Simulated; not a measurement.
# Pb4Y2, r2SCAN: a self-consistent calculation at fixed positions

Program: an electronic-structure code (development build), plane waves with its own PAW datasets. The cell is strained, with displaced atoms. It was generated, and needn't be a real material.

## Input

Lengths are in Å, energies in eV and positions fractional. Keys for the starting density, mixing and convergence are left out.

```yaml
crystal:
  lattice:
    - [4.474142, 0.000487, -0.008872]
    - [2.23619, -8.091887, -0.014772]
    - [0.008677, -0.005588, -4.365633]
  atoms:
    - { symbol: Pb, position: [0.43803, 0.124123, 0.749736] }
    - { symbol: Pb, position: [0.550226, 0.865951, 0.270532] }
    - { symbol: "Y", position: [0.073695, 0.806423, 0.736749] }
    - { symbol: "Y", position: [0.920095, 0.185338, 0.273137] }
    - { symbol: Pb, position: [0.735887, 0.494627, 0.776053] }
    - { symbol: Pb, position: [0.238573, 0.495519, 0.249697] }
kpoints:
  mp_grid: { grid: [4, 3, 4], shift: [0.0, 0.0, 0.0] }
magnetization:
  spin_polarized: false
scf:
  occupations: { method: fermi_dirac, width: 0.0165 }
  lower_state_search: "off"
hamiltonian:
  pseudopotentials: { kind: paw }
  xc: r2scan
basis:
  ecutwfc: 500
```

## Result

- Free energy: -55405.6052 eV per cell, -9234.2675 eV per atom (its zero depends on the PAW datasets)
- Energy extrapolated to zero smearing: -55405.6036 eV per cell
- Valence electrons: 78
- k-points at the start of the run: 26
- Spin: not polarised

Electrons near each atom are the smooth valence density's integral over a sphere (radii in Å: Pb 1.40, Y 1.40). The spheres may overlap, only waves up to 11 Å⁻¹ are summed, and the values aren't ionic charges.

| Atom | Electrons |
|---|---|
| Pb 1 | 12.24 |
| Pb 2 | 12.24 |
| Y 3 | 8.87 |
| Y 4 | 8.87 |
| Pb 5 | 12.14 |
| Pb 6 | 12.14 |

Long-wave Fourier components of the smooth valence density, as its integral over the cell times exp(-iG·r), in electrons:

| h k l | d, Å | Re | Im |
|---|---|---|---|
| 0 1 0 | 8.092 | -0.68 | -0.05 |
| 0 0 1 | 4.366 | -1.35 | 0.00 |
| 1 0 0 | 4.313 | -6.15 | -0.46 |
| 1 1 0 | 4.312 | -6.77 | -0.71 |
| 0 2 0 | 4.046 | 8.21 | 0.61 |
| 0 1 1 | 3.846 | -1.60 | -0.28 |
| 0 1 -1 | 3.838 | -4.25 | -0.89 |
| 1 -1 0 | 3.444 | -7.85 | -0.02 |
| 1 2 0 | 3.443 | -9.12 | -0.80 |
| 1 1 1 | 3.075 | 1.65 | 0.33 |
| 1 0 1 | 3.073 | -5.34 | -0.20 |
| 1 0 -1 | 3.063 | 4.83 | 1.73 |
| 1 1 -1 | 3.061 | -1.50 | -1.46 |
| 0 2 1 | 2.971 | 9.90 | -0.16 |

This state isn't known to be the ground state.
